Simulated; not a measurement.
# Te8Ce4, PBE: a self-consistent calculation at fixed positions

Program: an electronic-structure code (development build), plane waves with its own PAW datasets. The cell matches entry 9008336 of the Crystallography Open Database, at 1.032 times its volume per atom.

## Input

Lengths are in Å, energies in eV and positions fractional. Keys for the starting density, mixing and convergence are left out.

```yaml
crystal:
  lattice:
    - [4.56700367, 0.0, 9.21483926]
    - [0.0, 4.56700367, 0.0]
    - [4.56700367, 0.0, -9.21483926]
  atoms:
    - { symbol: Te, position: [0.0, 0.0, 0.0] }
    - { symbol: Te, position: [0.5, 0.0, 0.5] }
    - { symbol: Te, position: [0.25, 0.5, 0.25] }
    - { symbol: Te, position: [0.75, 0.5, 0.75] }
    - { symbol: Te, position: [0.0625, 0.0, 0.4375] }
    - { symbol: Te, position: [0.5625, 0.0, 0.9375] }
    - { symbol: Te, position: [0.1875, 0.5, 0.8125] }
    - { symbol: Te, position: [0.6875, 0.5, 0.3125] }
    - { symbol: Ce, position: [0.38, 0.0, 0.12], spin: 1.0 }
    - { symbol: Ce, position: [0.88, 0.0, 0.62], spin: -1.0 }
    - { symbol: Ce, position: [0.37, 0.5, 0.63], spin: 1.0 }
    - { symbol: Ce, position: [0.87, 0.5, 0.13], spin: -1.0 }
kpoints:
  mp_grid: { grid: [3, 4, 3], shift: [0.5, 0.5, 0.5] }
magnetization:
  spin_polarized: true
scf:
  occupations: { method: fermi_dirac, width: 0.0181 }
hamiltonian:
  pseudopotentials: { kind: paw }
  xc: pbe
basis:
  ecutwfc: 420
```

## Result

- Free energy: -82156.5374 eV per cell, -6846.3781 eV per atom (its zero depends on the PAW datasets)
- Energy extrapolated to zero smearing: -82156.5286 eV per cell
- Valence electrons: 176
- k-points at the start of the run: 18 (the crystal's symmetry wasn't imposed)
- Spin: collinear
- Total spin moment of the cell: about 0.0 μB

Electrons near each atom are the smooth valence density's integral over a sphere (radii in Å: Te 1.40, Ce 1.40). The spheres may overlap, only waves up to 11 Å⁻¹ are summed, and the values aren't ionic charges. The spin moments are the program's own, from other spheres that don't overlap.

| Atom | Electrons | Spin moment, μB |
|---|---|---|
| Te 1 | 14.11 | 0.01 |
| Te 2 | 14.11 | -0.01 |
| Te 3 | 14.11 | -0.01 |
| Te 4 | 14.11 | 0.01 |
| Te 5 | 14.13 | 0.01 |
| Te 6 | 14.13 | -0.01 |
| Te 7 | 14.13 | -0.01 |
| Te 8 | 14.13 | 0.01 |
| Ce 9 | 9.25 | 0.92 |
| Ce 10 | 9.25 | -0.92 |
| Ce 11 | 9.25 | 0.92 |
| Ce 12 | 9.25 | -0.92 |

Long-wave Fourier components of the smooth valence density, as its integral over the cell times exp(-iG·r), in electrons:

| h k l | d, Å | Re | Im |
|---|---|---|---|
| 1 0 -1 | 9.215 | 14.7 | 0.00 |
| 2 0 -2 | 4.607 | 19.5 | 0.00 |
| 0 0 2 | 4.092 | 0.00 | 6.09 |
| 1 1 -1 | 4.092 | 0.00 | 6.08 |
| 1 -1 -1 | 4.092 | 0.00 | 6.08 |
| 2 0 0 | 4.092 | 0.00 | -6.08 |
| 1 0 -3 | 3.244 | 0.00 | 37.7 |
| 2 1 -2 | 3.244 | 0.00 | -37.7 |
| 2 -1 -2 | 3.244 | 0.00 | -37.7 |
| 3 0 -1 | 3.244 | 0.00 | 37.7 |
| 1 1 1 | 3.229 | -20.6 | 0.00 |
| 1 -1 1 | 3.229 | -20.6 | 0.00 |
| 3 0 -3 | 3.072 | 68.5 | 0.00 |
| 0 1 2 | 3.048 | 66.2 | 0.00 |

A later search on this cell and these settings reached a state 2.4 meV per atom lower, so the state above isn't the ground state. An open f shell has many self-consistent states, and a run often ends in a higher one.
